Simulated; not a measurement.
# SAg, r2SCAN: a self-consistent calculation at fixed positions

Program: an electronic-structure code (development build), plane waves with its own PAW datasets. The system is an isolated atom, molecule or cluster in a periodic box.

## Input

Lengths are in Å, energies in eV and positions fractional. Keys for the starting density, mixing and convergence are left out.

```yaml
crystal:
  lattice:
    - [10.808091, 0.0, 0.0]
    - [0.0, 10.098486, 0.0]
    - [0.0, 0.0, 12.212235]
  atoms:
    - { symbol: S, position: [0.382623, 0.79284, 0.695596] }
    - { symbol: Ag, position: [0.251706, 0.891874, 0.800302] }
kpoints:
  mp_grid: { grid: [1, 1, 1], shift: [0.0, 0.0, 0.0] }
magnetization:
  spin_polarized: false
scf:
  occupations: { method: fermi_dirac, width: 0.014 }
  lower_state_search: "off"
hamiltonian:
  pseudopotentials: { kind: paw }
  xc: r2scan
basis:
  ecutwfc: 500
```

## Result

- Free energy: -8505.8311 eV per cell, -4252.9155 eV per atom (its zero depends on the PAW datasets)
- Energy extrapolated to zero smearing: -8505.8153 eV per cell
- Valence electrons: 25
- k-points at the start of the run: 1
- Spin: not polarised

Electrons near each atom are the smooth valence density's integral over a sphere (radii in Å: S 1.32, Ag 1.40). The spheres may overlap, only waves up to 11 Å⁻¹ are summed, and the values aren't ionic charges.

| Atom | Electrons |
|---|---|
| S 1 | 5.15 |
| Ag 2 | 18.06 |

Long-wave Fourier components of the smooth valence density, as its integral over the cell times exp(-iG·r), in electrons:

| h k l | d, Å | Re | Im |
|---|---|---|---|
| 0 0 1 | 12.212 | 3.61 | 22.9 |
| 1 0 0 | 10.808 | -4.61 | -22.0 |
| 0 1 0 | 10.098 | 15.5 | 16.9 |
| 1 0 1 | 8.094 | 21.5 | -8.27 |
| 1 0 -1 | 8.094 | -19.0 | -0.05 |
| 0 1 1 | 7.782 | -11.8 | 16.0 |
| 0 1 -1 | 7.782 | 19.2 | -12.7 |
| 1 1 0 | 7.379 | 13.2 | -18.4 |
| 1 -1 0 | 7.379 | -15.8 | -10.5 |
| 1 1 1 | 6.316 | 19.4 | 9.57 |
| 1 1 -1 | 6.316 | -14.5 | -14.7 |
| 1 -1 1 | 6.316 | 7.89 | -19.3 |
| 1 -1 -1 | 6.316 | -11.8 | 9.59 |
| 0 0 2 | 6.106 | -17.6 | 6.72 |

This state isn't known to be the ground state.
